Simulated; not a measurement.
# Ru2O4, r2SCAN: a self-consistent calculation at fixed positions

Program: an electronic-structure code (development build), plane waves with its own PAW datasets. The cell is a known structure type with other elements put in, at an estimated volume. It was generated, and needn't be a real material.

## Input

Lengths are in Å, energies in eV and positions fractional. Keys for the starting density, mixing and convergence are left out.

```yaml
crystal:
  lattice:
    - [4.6397998, 0.0, 0.0]
    - [0.0, 4.6397998, 0.0]
    - [0.0, 0.0, 3.04998018]
  symmetry: { detect: false, time_reversal: true }
  atoms:
    - { symbol: Ru, position: [0.0, 0.0, 0.0], spin: 4.0 }
    - { symbol: Ru, position: [0.5, 0.5, 0.5], spin: 4.0 }
    - { symbol: O, position: [0.304, 0.304, 0.0] }
    - { symbol: O, position: [0.696, 0.696, 0.0] }
    - { symbol: O, position: [0.804, 0.196, 0.5] }
    - { symbol: O, position: [0.196, 0.804, 0.5] }
kpoints:
  mp_grid: { grid: [4, 4, 6], shift: [0.5, 0.5, 0.0] }
magnetization:
  spin_polarized: true
scf:
  occupations: { method: fermi_dirac }
hamiltonian:
  pseudopotentials: { kind: paw }
  xc: r2scan
basis:
  ecutwfc: 500
```

## Result

- Free energy: -14052.3949 eV per cell, -2342.0658 eV per atom (its zero depends on the PAW datasets)
- Energy extrapolated to zero smearing: -14052.3393 eV per cell
- Valence electrons: 56
- k-points at the start of the run: 48
- Spin: collinear
- Total spin moment of the cell: about 0.0 μB

Electrons near each atom are the smooth valence density's integral over a sphere (radii in Å: Ru 1.40, O 0.95). The spheres may overlap, only waves up to 11 Å⁻¹ are summed, and the values aren't ionic charges. The spin moments are the program's own, from other spheres that don't overlap.

| Atom | Electrons | Spin moment, μB |
|---|---|---|
| Ru 1 | 15.59 | 0.89 |
| Ru 2 | 15.59 | -0.89 |
| O 3 | 5.74 | -0.05 |
| O 4 | 5.74 | -0.05 |
| O 5 | 5.74 | 0.05 |
| O 6 | 5.74 | 0.05 |

Long-wave Fourier components of the smooth valence density, as its integral over the cell times exp(-iG·r), in electrons:

| h k l | d, Å | Re | Im |
|---|---|---|---|
| 1 1 0 | 3.281 | 22.3 | 0.00 |
| 1 -1 0 | 3.281 | 22.3 | 0.00 |
| 0 1 1 | 2.549 | 10.8 | 0.00 |
| 0 1 -1 | 2.549 | 10.8 | 0.00 |
| 1 0 1 | 2.549 | 10.8 | 0.00 |
| 1 0 -1 | 2.549 | 10.8 | 0.00 |
| 0 2 0 | 2.320 | 3.29 | 0.00 |
| 2 0 0 | 2.320 | 3.29 | 0.00 |
| 1 1 1 | 2.234 | -12.2 | 0.00 |
| 1 1 -1 | 2.234 | -12.2 | 0.00 |
| 1 -1 1 | 2.234 | 12.2 | 0.00 |
| 1 -1 -1 | 2.234 | 12.2 | 0.00 |
| 1 2 0 | 2.075 | 7.57 | 0.00 |
| 1 -2 0 | 2.075 | -7.57 | 0.00 |

This state isn't known to be the ground state.
